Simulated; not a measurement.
# Ni2SnV, PBE +U with spin-orbit coupling: a self-consistent calculation at fixed positions

Program: an electronic-structure code (development build), plane waves with its own PAW datasets. The cell is strained, with displaced atoms. It was generated, and needn't be a real material.

## Input

Lengths are in Å, energies in eV and positions fractional. Keys for the starting density, mixing and convergence are left out.

```yaml
crystal:
  lattice:
    - [0.007583, 3.045041, 3.040983]
    - [3.006689, 0.050232, 2.998334]
    - [3.002008, 2.997711, 0.054913]
  atoms:
    - { symbol: Ni, position: [0.253115, 0.221172, 0.312159] }
    - { symbol: Ni, position: [0.641571, 0.783083, 0.808963] }
    - { symbol: Sn, position: [0.009513, 0.979219, 0.035295] }
    - { symbol: V, position: [0.471819, 0.497797, 0.496939] }
kpoints:
  mp_grid: { grid: [5, 5, 5], shift: [0.0, 0.5, 0.0] }
magnetization:
  noncollinear: true
  spin_orbit: true
scf:
  occupations: { method: gaussian, width: 0.1363 }
hamiltonian:
  pseudopotentials: { kind: paw_fr }
  xc: pbe
  hubbard:
    projectors: all-electron-ortho-atomic
    sites: [{ species: V, l: d, u_eff: 7.42 }]
basis:
  ecutwfc: 420
```

## Result

- Free energy: -20611.9247 eV per cell, -5152.9812 eV per atom (its zero depends on the PAW datasets)
- Energy extrapolated to zero smearing: -20611.9137 eV per cell
- Valence electrons: 63
- k-points at the start of the run: 63
- Spin: spinor wavefunctions, with every site's spin moment under 0.01 μB

Electrons near each atom are the smooth valence density's integral over a sphere (radii in Å: Ni 1.38, Sn 1.40, V 1.40). The spheres may overlap, only waves up to 11 Å⁻¹ are summed, and the values aren't ionic charges.

| Atom | Electrons |
|---|---|
| Ni 1 | 18.04 |
| Ni 2 | 18.18 |
| Sn 3 | 12.81 |
| V 4 | 12.33 |

Eigenvalues of the Hubbard occupation matrices (spin and orbital together):

- V 4 3d: 0.07 0.07 0.07 0.07 0.10 0.10 0.83 0.83 0.87 0.87

Long-wave Fourier components of the smooth valence density, as the integral over the cell of the density times exp(-iG·r), in electrons:

| h k l | d, Å | Re | Im |
|---|---|---|---|
| 1 1 1 | 3.503 | 4.91 | -3.64 |
| 1 0 0 | 3.491 | -9.45 | -5.46 |
| 0 1 0 | 3.425 | 5.50 | 0.99 |
| 0 0 1 | 3.418 | -0.54 | -2.07 |
| 0 1 1 | 3.001 | -8.28 | 9.91 |
| 1 0 1 | 2.995 | -9.51 | 0.63 |
| 1 1 0 | 2.991 | -9.30 | -6.29 |
| 2 1 1 | 2.152 | 30.0 | 6.32 |
| 1 2 1 | 2.123 | 33.5 | -0.44 |
| 1 1 2 | 2.121 | 30.7 | -9.94 |
| 1 -1 0 | 2.119 | 29.2 | 6.29 |
| 1 0 -1 | 2.114 | 27.2 | 15.4 |
| 0 1 -1 | 2.083 | 30.9 | 9.48 |
| 2 1 2 | 1.824 | -10.3 | -2.84 |

A later search on this cell and these settings reached a lower state, so the state above isn't the ground state.
